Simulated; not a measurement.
# BaO, PBE with spin-orbit coupling: a self-consistent calculation at fixed positions

Program: an electronic-structure code (development build), plane waves with its own PAW datasets. The cell is a known structure type with other elements put in, then strained and with its atoms displaced. It was generated, and needn't be a real material.

## Input

Lengths are in Å, energies in eV and positions fractional. Keys for the starting density, mixing and convergence are left out.

```yaml
crystal:
  lattice:
    - [-0.053612, 2.781398, 2.596717]
    - [2.721498, -0.087812, 2.630917]
    - [2.660062, 2.754161, -0.026375]
  atoms:
    - { symbol: Ba, position: [0.11304, 0.889874, 0.94864] }
    - { symbol: O, position: [0.556334, 0.541136, 0.305975] }
kpoints:
  mp_grid: { grid: [6, 6, 6], shift: [0.5, 0.5, 0.0] }
magnetization:
  noncollinear: true
  spin_orbit: true
scf:
  occupations: { method: fermi_dirac }
hamiltonian:
  pseudopotentials: { kind: paw_fr }
  xc: pbe
basis:
  ecutwfc: 420
```

## Result

- Free energy: -6523.9247 eV per cell, -3261.9624 eV per atom (its zero depends on the PAW datasets)
- Energy extrapolated to zero smearing: -6523.9247 eV per cell
- Valence electrons: 16
- k-points at the start of the run: 108
- Spin: spinor wavefunctions, with every site's spin moment under 0.01 μB

Electrons near each atom are the smooth valence density's integral over a sphere (radii in Å: Ba 1.40, O 0.95). The spheres may overlap, only waves up to 11 Å⁻¹ are summed, and the values aren't ionic charges.

| Atom | Electrons |
|---|---|
| Ba 1 | 7.57 |
| O 2 | 5.67 |

Long-wave Fourier components of the smooth valence density, as its integral over the cell times exp(-iG·r), in electrons:

| h k l | d, Å | Re | Im |
|---|---|---|---|
| 0 1 0 | 3.204 | -1.62 | 3.71 |
| 1 0 0 | 3.151 | -1.58 | -0.82 |
| 0 0 1 | 3.113 | 1.90 | -3.23 |
| 1 1 1 | 3.073 | -0.38 | -1.58 |
| 1 0 1 | 2.809 | 5.73 | 2.24 |
| 0 1 1 | 2.716 | 3.99 | 5.97 |
| 1 1 0 | 2.627 | 6.06 | -2.47 |
| 1 -1 0 | 1.994 | 3.13 | -1.18 |
| 0 1 -1 | 1.940 | 0.98 | -2.58 |
| 1 1 2 | 1.913 | -0.15 | 3.11 |
| 2 1 1 | 1.898 | 3.28 | 0.43 |
| 1 2 1 | 1.890 | 2.93 | 1.46 |
| 1 0 -1 | 1.886 | 0.30 | -3.27 |
| 1 -1 1 | 1.709 | -0.84 | -2.28 |

This state isn't known to be the ground state.
